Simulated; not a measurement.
# MgNa, PBE: a self-consistent calculation at fixed positions

Program: an electronic-structure code (development build), plane waves with its own PAW datasets. The system is an isolated atom, molecule or cluster in a periodic box.

## Input

Lengths are in Å, energies in eV and positions fractional. Keys for the starting density, mixing and convergence are left out.

```yaml
crystal:
  lattice:
    - [10.487649, 0.0, 0.0]
    - [0.0, 12.61897, 0.0]
    - [0.0, 0.0, 12.666785]
  atoms:
    - { symbol: Mg, position: [0.060228, 0.293256, 0.280854] }
    - { symbol: Na, position: [0.005383, 0.430685, 0.545397] }
kpoints:
  mp_grid: { grid: [1, 1, 1], shift: [0.0, 0.0, 0.0] }
magnetization:
  spin_polarized: false
scf:
  occupations: { method: fermi_dirac, width: 0.1115 }
  lower_state_search: "off"
hamiltonian:
  pseudopotentials: { kind: paw }
  xc: pbe
basis:
  ecutwfc: 420
```

## Result

- Free energy: -3407.8036 eV per cell, -1703.9018 eV per atom (its zero depends on the PAW datasets)
- Energy extrapolated to zero smearing: -3407.7263 eV per cell
- Valence electrons: 19
- k-points at the start of the run: 1
- Spin: not polarised

Electrons near each atom are the smooth valence density's integral over a sphere (radii in Å: Mg 1.40, Na 1.40). The spheres may overlap, only waves up to 11 Å⁻¹ are summed, and the values aren't ionic charges.

| Atom | Electrons |
|---|---|
| Mg 1 | 8.70 |
| Na 2 | 8.16 |

Long-wave Fourier components of the smooth valence density, as its integral over the cell times exp(-iG·r), in electrons:

| h k l | d, Å | Re | Im |
|---|---|---|---|
| 0 0 1 | 12.667 | -10.2 | -7.11 |
| 0 1 0 | 12.619 | -10.5 | -13.0 |
| 1 0 0 | 10.488 | 17.5 | -3.84 |
| 0 1 1 | 8.940 | -0.04 | 5.55 |
| 0 1 -1 | 8.940 | 15.8 | 4.84 |
| 1 0 1 | 8.078 | -13.0 | -5.23 |
| 1 0 -1 | 8.078 | -6.41 | 7.10 |
| 1 1 0 | 8.066 | -13.3 | -10.7 |
| 1 -1 0 | 8.066 | -6.46 | 13.1 |
| 1 1 1 | 6.803 | 2.11 | 7.76 |
| 1 1 -1 | 6.803 | 14.5 | 1.18 |
| 1 -1 1 | 6.803 | 14.6 | -8.29 |
| 1 -1 -1 | 6.803 | -0.98 | -2.35 |
| 0 0 2 | 6.333 | -1.40 | -0.93 |

This state isn't known to be the ground state.
